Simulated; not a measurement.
# Ho2In2, PBE: a self-consistent calculation at fixed positions

Program: an electronic-structure code (development build), plane waves with its own PAW datasets. The cell is strained, with displaced atoms. It was generated, and needn't be a real material.

## Input

Lengths are in Å, energies in eV and positions fractional. Keys for the starting density, mixing and convergence are left out.

```yaml
crystal:
  lattice:
    - [7.42848, -0.246217, 0.180899]
    - [-0.123108, 3.881004, 0.057103]
    - [0.090449, 0.057103, 3.80221]
  atoms:
    - { symbol: Ho, position: [0.996614, 0.964435, 0.060736], spin: 4.0 }
    - { symbol: Ho, position: [0.509203, 0.961169, 0.895187], spin: -4.0 }
    - { symbol: In, position: [0.238082, 0.489739, 0.465666] }
    - { symbol: In, position: [0.793147, 0.43705, 0.568758] }
kpoints:
  mp_grid: { grid: [3, 5, 5], shift: [0.0, 0.5, 0.5] }
magnetization:
  spin_polarized: true
scf:
  occupations: { method: fermi_dirac, width: 0.0448 }
hamiltonian:
  pseudopotentials: { kind: paw }
  xc: pbe
basis:
  ecutwfc: 420
```

## Result

- Free energy: -33835.7076 eV per cell, -8458.9269 eV per atom (its zero depends on the PAW datasets)
- Energy extrapolated to zero smearing: -33835.6769 eV per cell
- Valence electrons: 68
- k-points at the start of the run: 38
- Spin: collinear
- Total spin moment of the cell: about 0.1 μB

Electrons near each atom are the smooth valence density's integral over a sphere (radii in Å: Ho 1.40, In 1.40). The spheres may overlap, only waves up to 11 Å⁻¹ are summed, and the values aren't ionic charges. The spin moments are the program's own, from other spheres that don't overlap.

| Atom | Electrons | Spin moment, μB |
|---|---|---|
| Ho 1 | 18.93 | 3.50 |
| Ho 2 | 18.86 | -3.43 |
| In 3 | 11.53 | 0.01 |
| In 4 | 11.61 | 0.00 |

Long-wave Fourier components of the smooth valence density, as its integral over the cell times exp(-iG·r), in electrons:

| h k l | d, Å | Re | Im |
|---|---|---|---|
| 1 0 0 | 7.410 | 4.07 | 1.13 |
| 0 1 0 | 3.873 | 12.8 | 3.12 |
| 0 0 1 | 3.797 | 9.53 | 5.58 |
| 2 0 0 | 3.705 | 14.0 | 2.18 |
| 1 -1 0 | 3.530 | -5.04 | 3.30 |
| 1 0 1 | 3.450 | -6.28 | -11.9 |
| 1 1 0 | 3.343 | -0.23 | 0.82 |
| 1 0 -1 | 3.313 | 4.93 | 15.2 |
| 2 -1 0 | 2.770 | 35.6 | -11.8 |
| 0 1 1 | 2.756 | 34.1 | 9.69 |
| 2 0 1 | 2.720 | 32.9 | -0.94 |
| 0 1 -1 | 2.669 | 32.7 | 5.93 |
| 2 1 0 | 2.593 | 36.5 | 5.22 |
| 1 -1 -1 | 2.593 | 5.13 | 12.1 |

This state isn't known to be the ground state. An open f shell has many self-consistent states, and a run often ends in a higher one.
